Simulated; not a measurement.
# KIr4O8, LDA: a self-consistent calculation at fixed positions

Program: an electronic-structure code (development build), plane waves with its own PAW datasets. The cell is a slab in vacuum. It was generated, and needn't be a real material.

## Input

Lengths are in Å, energies in eV and positions fractional. Keys for the starting density, mixing and convergence are left out.

```yaml
crystal:
  lattice:
    - [3.194053, 0.0, 0.0]
    - [-0.092027, 10.039284, 0.0]
    - [0.0, 0.0, 14.812133]
  atoms:
    - { symbol: K, position: [0.158532, 0.313375, 0.219498] }
    - { symbol: Ir, position: [0.694388, 0.659431, 0.338679] }
    - { symbol: Ir, position: [0.157906, 0.651355, 0.113663] }
    - { symbol: Ir, position: [0.688098, 0.969376, 0.098888] }
    - { symbol: Ir, position: [0.186147, 0.985571, 0.319102] }
    - { symbol: O, position: [0.158595, 0.657413, 0.253651] }
    - { symbol: O, position: [0.664775, 0.772718, 0.101024] }
    - { symbol: O, position: [0.1679, 0.984581, 0.185856] }
    - { symbol: O, position: [0.687287, 0.856386, 0.328953] }
    - { symbol: O, position: [0.674302, 0.175331, 0.077228] }
    - { symbol: O, position: [0.663626, 0.515816, 0.116137] }
    - { symbol: O, position: [0.17534, 0.965251, 0.008124] }
    - { symbol: O, position: [0.629971, 0.111102, 0.324552] }
kpoints:
  mp_grid: { grid: [6, 2, 1], shift: [0.5, 0.0, 0.0] }
magnetization:
  spin_polarized: false
scf:
  occupations: { method: fermi_dirac, width: 0.0709 }
  lower_state_search: "off"
hamiltonian:
  pseudopotentials: { kind: paw }
  xc: lda
basis:
  ecutwfc: 420
```

## Result

- Free energy: -52571.3449 eV per cell, -4043.9496 eV per atom (its zero depends on the PAW datasets)
- Energy extrapolated to zero smearing: -52571.2329 eV per cell
- Valence electrons: 125
- k-points at the start of the run: 6
- Spin: not polarised

Electrons near each atom are the smooth valence density's integral over a sphere (radii in Å: K 1.40, Ir 1.40, O 0.95). The spheres may overlap, only waves up to 11 Å⁻¹ are summed, and the values aren't ionic charges.

| Atom | Electrons |
|---|---|
| K 1 | 7.79 |
| Ir 2 | 15.88 |
| Ir 3 | 15.97 |
| Ir 4 | 16.07 |
| Ir 5 | 16.18 |
| O 6 | 5.58 |
| O 7 | 5.68 |
| O 8 | 5.64 |
| O 9 | 5.62 |
| O 10 | 5.32 |
| O 11 | 5.48 |
| O 12 | 5.43 |
| O 13 | 5.58 |

Long-wave Fourier components of the smooth valence density, as its integral over the cell times exp(-iG·r), in electrons:

| h k l | d, Å | Re | Im |
|---|---|---|---|
| 0 0 1 | 14.812 | 29.1 | -90.3 |
| 0 1 0 | 10.039 | 24.6 | 32.0 |
| 0 1 1 | 8.310 | 28.5 | -9.95 |
| 0 1 -1 | 8.310 | -16.8 | 18.4 |
| 0 0 2 | 7.406 | -21.7 | -18.0 |
| 0 1 2 | 5.960 | 2.28 | 1.75 |
| 0 1 -2 | 5.960 | 0.48 | -7.11 |
| 0 2 0 | 5.020 | 15.5 | -18.5 |
| 0 0 3 | 4.937 | 18.6 | -23.2 |
| 0 2 1 | 4.754 | -7.25 | -8.08 |
| 0 2 -1 | 4.754 | 22.1 | 8.67 |
| 0 1 3 | 4.431 | 31.0 | 4.67 |
| 0 1 -3 | 4.431 | 4.09 | 11.3 |
| 0 2 2 | 4.155 | 3.29 | 0.80 |

This state isn't known to be the ground state.
